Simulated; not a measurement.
# Pd2Mn, PBEsol: a self-consistent calculation at fixed positions

Program: an electronic-structure code (development build), plane waves with its own PAW datasets. The cell is a crystal's, with a point defect. It was generated, and needn't be a real material.

## Input

Lengths are in Å, energies in eV and positions fractional. Keys for the starting density, mixing and convergence are left out.

```yaml
crystal:
  lattice:
    - [0.138362, 3.015153, 3.114525]
    - [3.233904, 0.009509, 3.243378]
    - [3.230904, 3.141006, 0.012509]
  atoms:
    - { symbol: Pd, position: [0.497308, 0.486716, 0.513329], spin: 1, spin_axis: [-0.80221, -0.19116, 0.56561] }
    - { symbol: Mn, position: [0.258827, 0.237953, 0.230948], spin: 4.5, spin_axis: [-0.14476, 0.58744, 0.79622] }
    - { symbol: Pd, position: [0.99089, 0.021842, 0.985558], spin: 1, spin_axis: [-0.32855, 0.91989, 0.21415] }
kpoints:
  mp_grid: { grid: [5, 5, 5], shift: [0.0, 0.0, 0.5] }
magnetization:
  noncollinear: true
  spin_orbit: false
scf:
  occupations: { method: fermi_dirac }
hamiltonian:
  pseudopotentials: { kind: paw }
  xc: pbesol
basis:
  ecutwfc: 420
```

## Result

- Free energy: -17680.5673 eV per cell, -5893.5224 eV per atom (its zero depends on the PAW datasets)
- Energy extrapolated to zero smearing: -17680.5453 eV per cell
- Valence electrons: 51
- k-points at the start of the run: 125
- Spin: spinor wavefunctions
- Total spin moment of the cell: about (-0.8, 2.7, 3.7) μB

Electrons near each atom are the smooth valence density's integral over a sphere (radii in Å: Pd 1.40, Mn 1.40). The spheres may overlap, only waves up to 11 Å⁻¹ are summed, and the values aren't ionic charges. The spin moments are the program's own, under a smooth weight round each atom that overlaps its neighbours', so an atom can show some of a neighbour's spin and they needn't add up to the total.

| Atom | Electrons | Spin moment (x, y, z), μB |
|---|---|---|
| Pd 1 | 17.09 | -0.04, 0.14, 0.19 |
| Mn 2 | 14.10 | -0.61, 2.20, 2.97 |
| Pd 3 | 17.10 | -0.04, 0.14, 0.19 |

Long-wave Fourier components of the smooth valence density, as its integral over the cell times exp(-iG·r), in electrons:

| h k l | d, Å | Re | Im |
|---|---|---|---|
| 1 1 1 | 3.679 | -1.60 | 11.2 |
| 0 0 1 | 3.664 | 1.36 | -9.00 |
| 0 1 0 | 3.663 | 0.79 | -14.3 |
| 1 0 0 | 3.469 | -0.64 | -10.5 |
| 1 1 0 | 3.168 | 13.5 | 0.03 |
| 0 1 1 | 3.159 | 13.7 | -2.65 |
| 1 0 1 | 3.070 | 13.0 | 0.28 |
| 1 2 1 | 2.290 | 26.0 | 1.59 |
| 1 1 2 | 2.252 | 25.5 | 2.45 |
| 0 1 -1 | 2.249 | 25.4 | -0.89 |
| 1 0 -1 | 2.187 | 24.8 | -0.86 |
| 2 1 1 | 2.163 | 24.6 | 1.52 |
| 1 -1 0 | 2.154 | 24.3 | -0.01 |
| 1 2 0 | 1.942 | -0.74 | 4.40 |

This state isn't known to be the ground state.
